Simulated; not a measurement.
# F8Na2Re2, a composed functional: a self-consistent calculation at fixed positions

Program: an electronic-structure code (development build), plane waves with its own PAW datasets. The cell is a known structure type with other elements put in, at an estimated volume. It was generated, and needn't be a real material.

## Input

Lengths are in Å, energies in eV and positions fractional. Keys for the starting density, mixing and convergence are left out.

```yaml
crystal:
  lattice:
    - [0.0, 5.491558, 0.0]
    - [5.491558, 0.0, 0.0]
    - [2.745779, 2.745779, -5.106955]
  atoms:
    - { symbol: F, position: [0.812, 0.312, 0.73] }
    - { symbol: F, position: [0.312, 0.458, 0.73] }
    - { symbol: F, position: [0.458, 0.958, 0.73] }
    - { symbol: F, position: [0.958, 0.812, 0.73] }
    - { symbol: F, position: [0.688, 0.542, 0.27] }
    - { symbol: F, position: [0.188, 0.688, 0.27] }
    - { symbol: F, position: [0.042, 0.188, 0.27] }
    - { symbol: F, position: [0.542, 0.042, 0.27] }
    - { symbol: Na, position: [0.25, 0.25, 0.5] }
    - { symbol: Na, position: [0.75, 0.75, 0.5] }
    - { symbol: Re, position: [0.5, 0.0, 0.0] }
    - { symbol: Re, position: [0.0, 0.5, 0.0] }
kpoints:
  mp_grid: { grid: [4, 4, 4], shift: [0.0, 0.0, 0.0] }
magnetization:
  spin_polarized: false
scf:
  occupations: { method: fermi_dirac }
  lower_state_search: "off"
hamiltonian:
  pseudopotentials: { kind: paw }
  xc: { exchange: rpbe, correlation: lda }
basis:
  ecutwfc: 420
```

## Result

- Free energy: -31495.5071 eV per cell, -2624.6256 eV per atom (its zero depends on the PAW datasets)
- Energy extrapolated to zero smearing: -31495.1827 eV per cell
- Valence electrons: 104
- k-points at the start of the run: 13
- Spin: not polarised

Electrons near each atom are the smooth valence density's integral over a sphere (radii in Å: F 0.96, Na 1.40, Re 1.40). The spheres may overlap, only waves up to 11 Å⁻¹ are summed, and the values aren't ionic charges.

| Atom | Electrons |
|---|---|
| F 1 | 6.77 |
| F 2 | 6.77 |
| F 3 | 6.77 |
| F 4 | 6.77 |
| F 5 | 6.77 |
| F 6 | 6.77 |
| F 7 | 6.77 |
| F 8 | 6.77 |
| Na 9 | 8.39 |
| Na 10 | 8.39 |
| Re 11 | 13.80 |
| Re 12 | 13.80 |

Long-wave Fourier components of the smooth valence density, as its integral over the cell times exp(-iG·r), in electrons:

| h k l | d, Å | Re | Im |
|---|---|---|---|
| 0 0 1 | 5.107 | 1.35 | 0.00 |
| 1 1 1 | 3.883 | -15.0 | 0.00 |
| 1 -1 0 | 3.883 | -15.0 | 0.00 |
| 1 1 0 | 3.091 | -29.1 | 0.00 |
| 1 1 2 | 3.091 | -29.1 | 0.00 |
| 1 -1 1 | 3.091 | -29.1 | 0.00 |
| 1 -1 -1 | 3.091 | -29.1 | 0.00 |
| 0 2 1 | 2.746 | 2.07 | 0.00 |
| 2 0 1 | 2.746 | 2.07 | 0.00 |
| 0 0 2 | 2.554 | -12.0 | 0.00 |
| 0 2 0 | 2.418 | 3.32 | 0.00 |
| 0 2 2 | 2.418 | 3.32 | 0.00 |
| 2 0 0 | 2.418 | 3.32 | 0.00 |
| 2 0 2 | 2.418 | 3.32 | 0.00 |

This state isn't known to be the ground state.
